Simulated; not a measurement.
# As4Cu2Ho2, PBE: a self-consistent calculation at fixed positions

Program: an electronic-structure code (development build), plane waves with its own PAW datasets. The cell is a slab in vacuum. It was generated, and needn't be a real material.

## Input

Lengths are in Å, energies in eV and positions fractional. Keys for the starting density, mixing and convergence are left out.

```yaml
crystal:
  lattice:
    - [3.84435, 0.0, 0.0]
    - [0.030682, -9.884994, 0.0]
    - [0.0, 0.0, 12.574925]
  atoms:
    - { symbol: As, position: [0.745426, 0.011761, 0.242743] }
    - { symbol: As, position: [0.286215, 0.014193, 0.090919] }
    - { symbol: As, position: [0.254012, 0.682555, 0.236236] }
    - { symbol: As, position: [0.757997, 0.339639, 0.086589] }
    - { symbol: Cu, position: [0.731422, 0.486259, 0.23819] }
    - { symbol: Cu, position: [0.289694, 0.493847, 0.069838] }
    - { symbol: Ho, position: [0.258028, 0.239603, 0.247238] }
    - { symbol: Ho, position: [0.785629, 0.782134, 0.078071] }
kpoints:
  mp_grid: { grid: [5, 2, 1], shift: [0.0, 0.5, 0.0] }
magnetization:
  spin_polarized: false
scf:
  occupations: { method: fermi_dirac }
  lower_state_search: "off"
hamiltonian:
  pseudopotentials: { kind: paw }
  xc: pbe
basis:
  ecutwfc: 420
```

## Result

- Free energy: -55309.2933 eV per cell, -6913.6617 eV per atom (its zero depends on the PAW datasets)
- Energy extrapolated to zero smearing: -55308.5903 eV per cell
- Valence electrons: 140
- k-points at the start of the run: 5
- Spin: not polarised

Electrons near each atom are the smooth valence density's integral over a sphere (radii in Å: As 1.40, Cu 1.40, Ho 1.40). The spheres may overlap, only waves up to 11 Å⁻¹ are summed, and the values aren't ionic charges.

| Atom | Electrons |
|---|---|
| As 1 | 13.91 |
| As 2 | 13.91 |
| As 3 | 13.83 |
| As 4 | 14.05 |
| Cu 5 | 18.37 |
| Cu 6 | 18.37 |
| Ho 7 | 18.96 |
| Ho 8 | 18.93 |

Long-wave Fourier components of the smooth valence density, as the integral over the cell of the density times exp(-iG·r), in electrons:

| h k l | d, Å | Re | Im |
|---|---|---|---|
| 0 0 1 | 12.575 | 63.3 | -101 |
| 0 1 0 | 9.885 | -16.5 | -4.05 |
| 0 1 1 | 7.771 | -16.0 | 15.9 |
| 0 1 -1 | 7.771 | -1.74 | -5.62 |
| 0 0 2 | 6.287 | -29.5 | -60.4 |
| 0 1 2 | 5.305 | 5.53 | 19.0 |
| 0 1 -2 | 5.305 | -2.90 | 5.11 |
| 0 2 0 | 4.942 | 11.9 | 6.60 |
| 0 2 1 | 4.600 | 5.75 | 6.73 |
| 0 2 -1 | 4.600 | 9.99 | 21.4 |
| 0 0 3 | 4.192 | -6.21 | -0.23 |
| 0 2 2 | 3.886 | 13.1 | 10.4 |
| 0 2 -2 | 3.886 | -11.4 | 25.3 |
| 0 1 3 | 3.859 | 10.1 | 0.06 |

This state isn't known to be the ground state. Spin polarisation was switched off, and a magnetic state may lie much lower.
